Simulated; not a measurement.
# O18Li9Cr9, r2SCAN: a self-consistent calculation at fixed positions

Program: an electronic-structure code (development build), plane waves with its own PAW datasets. The cell is a slab in vacuum. It was generated, and needn't be a real material.

## Input

Lengths are in Å, energies in eV and positions fractional. Keys for the starting density, mixing and convergence are left out.

```yaml
crystal:
  lattice:
    - [2.904903, 0.0, 0.0]
    - [-1.384943, 4.866154, 0.0]
    - [0.0, 0.0, 38.7032426]
  atoms:
    - { symbol: O, position: [0.288562, 0.715655, 0.21961984] }
    - { symbol: O, position: [0.778267, 0.640458, 0.28706887] }
    - { symbol: O, position: [0.246693, 0.542639, 0.34812977] }
    - { symbol: O, position: [0.680184, 0.485387, 0.4100222] }
    - { symbol: O, position: [0.17583, 0.413154, 0.47608447] }
    - { symbol: O, position: [0.62392, 0.34447, 0.54022821] }
    - { symbol: O, position: [0.070981, 0.268471, 0.60731926] }
    - { symbol: O, position: [0.560938, 0.202532, 0.6701249] }
    - { symbol: O, position: [0.02227, 0.13544, 0.73179576] }
    - { symbol: O, position: [0.989762, 0.214179, 0.25529069] }
    - { symbol: O, position: [0.502398, 0.155531, 0.31858986] }
    - { symbol: O, position: [0.954717, 0.056983, 0.38166052] }
    - { symbol: O, position: [0.472892, 0.004923, 0.44867771] }
    - { symbol: O, position: [0.913196, 0.927707, 0.50898701] }
    - { symbol: O, position: [0.381843, 0.855986, 0.57356868] }
    - { symbol: O, position: [0.847035, 0.768366, 0.64071359] }
    - { symbol: O, position: [0.277064, 0.682732, 0.70435511] }
    - { symbol: O, position: [0.759459, 0.584125, 0.7661398] }
    - { symbol: Li, position: [0.383006, 0.943433, 0.27012016] }
    - { symbol: Li, position: [0.873634, 0.847875, 0.33386942] }
    - { symbol: Li, position: [0.383428, 0.800814, 0.39853277] }
    - { symbol: Li, position: [0.744084, 0.70731, 0.46221947] }
    - { symbol: Li, position: [0.26066, 0.659022, 0.52780819] }
    - { symbol: Li, position: [0.741028, 0.558623, 0.58597653] }
    - { symbol: Li, position: [0.207252, 0.493483, 0.6559723] }
    - { symbol: Li, position: [0.685557, 0.435756, 0.71804285] }
    - { symbol: Li, position: [0.10618, 0.309657, 0.78038016] }
    - { symbol: Cr, position: [0.695535, 0.490878, 0.23973742] }
    - { symbol: Cr, position: [0.146376, 0.404836, 0.30489604] }
    - { symbol: Cr, position: [0.621014, 0.313448, 0.36523836] }
    - { symbol: Cr, position: [0.057323, 0.252173, 0.4304856] }
    - { symbol: Cr, position: [0.543663, 0.160249, 0.49151] }
    - { symbol: Cr, position: [0.966723, 0.091766, 0.55550343] }
    - { symbol: Cr, position: [0.407053, 0.991066, 0.61986874] }
    - { symbol: Cr, position: [0.900668, 0.93045, 0.68861069] }
    - { symbol: Cr, position: [0.385604, 0.864622, 0.74792945] }
kpoints:
  mp_grid: { grid: [6, 4, 1], shift: [0.0, 0.0, 0.0] }
magnetization:
  spin_polarized: false
scf:
  occupations: { method: gaussian, width: 0.0195 }
  lower_state_search: "off"
hamiltonian:
  pseudopotentials: { kind: paw }
  xc: r2scan
efield:
  axis: 3
  dipole_correction: true
  amplitude: -0.168
basis:
  ecutwfc: 500
```

## Result

- Free energy: -42540.8655 eV per cell, -1181.6907 eV per atom (its zero depends on the PAW datasets)
- Energy extrapolated to zero smearing: -42540.8617 eV per cell
- Valence electrons: 261
- k-points at the start of the run: 14
- Spin: not polarised

Electrons near each atom are the smooth valence density's integral over a sphere (radii in Å: O 0.95, Li 1.40, Cr 1.40). The spheres may overlap, only waves up to 11 Å⁻¹ are summed, and the values aren't ionic charges.

| Atom | Electrons |
|---|---|
| O 1 | 5.55 |
| O 2 | 5.78 |
| O 3 | 5.86 |
| O 4 | 5.78 |
| O 5 | 5.79 |
| O 6 | 5.76 |
| O 7 | 5.69 |
| O 8 | 5.68 |
| O 9 | 5.73 |
| O 10 | 5.68 |
| O 11 | 5.80 |
| O 12 | 5.76 |
| O 13 | 5.83 |
| O 14 | 5.81 |
| O 15 | 5.82 |
| O 16 | 5.77 |
| O 17 | 5.81 |
| O 18 | 5.64 |
| Li 19 | 3.31 |
| Li 20 | 3.28 |
| Li 21 | 3.40 |
| Li 22 | 3.43 |
| Li 23 | 3.36 |
| Li 24 | 3.25 |
| Li 25 | 3.43 |
| Li 26 | 3.81 |
| Li 27 | 3.01 |
| Cr 28 | 13.79 |
| Cr 29 | 14.59 |
| Cr 30 | 14.47 |
| Cr 31 | 14.17 |
| Cr 32 | 14.54 |
| Cr 33 | 14.20 |
| Cr 34 | 14.10 |
| Cr 35 | 14.12 |
| Cr 36 | 13.75 |

Long-wave Fourier components of the smooth valence density, as the integral over the cell of the density times exp(-iG·r), in electrons:

| h k l | d, Å | Re | Im |
|---|---|---|---|
| 0 0 1 | 38.703 | -141 | -2.85 |
| 0 0 2 | 19.352 | -33.1 | 0.43 |
| 0 0 3 | 12.901 | 36.9 | -0.52 |
| 0 0 4 | 9.676 | 30.9 | 2.59 |
| 0 0 5 | 7.741 | -15.0 | 2.11 |
| 0 0 6 | 6.450 | -21.8 | -5.14 |
| 0 0 7 | 5.529 | 0.14 | -3.49 |
| 0 1 0 | 4.866 | 13.1 | -28.2 |
| 0 0 8 | 4.838 | 16.0 | 8.78 |
| 0 1 1 | 4.828 | -48.3 | 76.8 |
| 0 1 -1 | 4.828 | 4.91 | -12.4 |
| 0 1 2 | 4.719 | 48.9 | -58.3 |
| 0 1 -2 | 4.719 | -2.05 | 5.14 |
| 0 1 3 | 4.553 | -5.35 | -1.60 |

This state isn't known to be the ground state. Spin polarisation was switched off, and a magnetic state may lie much lower.
